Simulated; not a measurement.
# Tm3SiMn3Ga2, PBE: a self-consistent calculation at fixed positions

Program: an electronic-structure code (development build), plane waves with its own PAW datasets. The cell is strained, with displaced atoms. It was generated, and needn't be a real material.

## Input

Lengths are in Å, energies in eV and positions fractional. Keys for the starting density, mixing and convergence are left out.

```yaml
crystal:
  lattice:
    - [3.659978, 5.958393, -0.006768]
    - [-3.453339, 5.83909, 0.05926]
    - [-0.040231, 0.018466, 4.235662]
  atoms:
    - { symbol: Tm, position: [0.568558, 0.431114, 0.488663], spin: 2.0 }
    - { symbol: Tm, position: [0.449957, 0.986821, 0.495677], spin: -2.0 }
    - { symbol: Tm, position: [0.998285, 0.565421, 0.491558], spin: 2.0 }
    - { symbol: Si, position: [0.003381, 0.005896, 0.541454], spin: 0.0 }
    - { symbol: Mn, position: [0.253789, 0.760754, 0.039131], spin: -4.5 }
    - { symbol: Mn, position: [0.773834, 0.970348, 0.988861], spin: 4.5 }
    - { symbol: Mn, position: [0.99078, 0.272792, 0.00351], spin: -4.5 }
    - { symbol: Ga, position: [0.341621, 0.322153, 0.02342], spin: 0.0 }
    - { symbol: Ga, position: [0.659177, 0.677735, 0.980244], spin: 0.0 }
kpoints:
  mp_grid: { grid: [3, 3, 4], shift: [0.5, 0.0, 0.5] }
magnetization:
  spin_polarized: true
scf:
  occupations: { method: fermi_dirac, width: 0.0394 }
hamiltonian:
  pseudopotentials: { kind: paw }
  xc: pbe
basis:
  ecutwfc: 420
```

## Result

- Free energy: -58634.3598 eV per cell, -6514.9289 eV per atom (its zero depends on the PAW datasets)
- Energy extrapolated to zero smearing: -58634.2822 eV per cell
- Valence electrons: 144
- k-points at the start of the run: 18
- Spin: collinear
- Total spin moment of the cell: about 0.6 μB

Electrons near each atom are the smooth valence density's integral over a sphere (radii in Å: Tm 1.40, Si 1.40, Mn 1.40, Ga 1.40). The spheres may overlap, only waves up to 11 Å⁻¹ are summed, and the values aren't ionic charges. The spin moments are the program's own, from other spheres that don't overlap.

| Atom | Electrons | Spin moment, μB |
|---|---|---|
| Tm 1 | 20.88 | 1.43 |
| Tm 2 | 20.91 | 1.42 |
| Tm 3 | 20.89 | 1.40 |
| Si 4 | 3.25 | 0.02 |
| Mn 5 | 14.14 | -3.50 |
| Mn 6 | 14.22 | 3.34 |
| Mn 7 | 14.18 | -3.46 |
| Ga 8 | 12.23 | 0.04 |
| Ga 9 | 12.39 | 0.02 |

Long-wave Fourier components of the smooth valence density, as its integral over the cell times exp(-iG·r), in electrons:

| h k l | d, Å | Re | Im |
|---|---|---|---|
| 1 0 0 | 6.183 | -12.2 | 3.08 |
| 0 1 0 | 5.998 | -12.0 | 3.79 |
| 1 1 0 | 5.896 | -14.6 | -1.24 |
| 0 0 1 | 4.235 | 0.05 | -4.87 |
| 1 -1 0 | 3.555 | -9.67 | -2.69 |
| 1 0 -1 | 3.513 | 20.6 | -2.22 |
| 0 1 1 | 3.494 | 14.0 | 3.49 |
| 2 1 0 | 3.491 | -9.83 | 3.28 |
| 1 0 1 | 3.475 | 9.71 | 0.07 |
| 1 1 1 | 3.455 | 13.4 | -3.16 |
| 0 1 -1 | 3.426 | 14.2 | -1.76 |
| 1 1 -1 | 3.425 | 11.0 | 1.16 |
| 1 2 0 | 3.391 | -9.22 | -2.88 |
| 2 0 0 | 3.091 | 22.7 | 2.46 |

A later search on this cell and these settings reached a state 9.7 meV per atom lower, so the state above isn't the ground state. An open f shell has many self-consistent states, and a run often ends in a higher one.
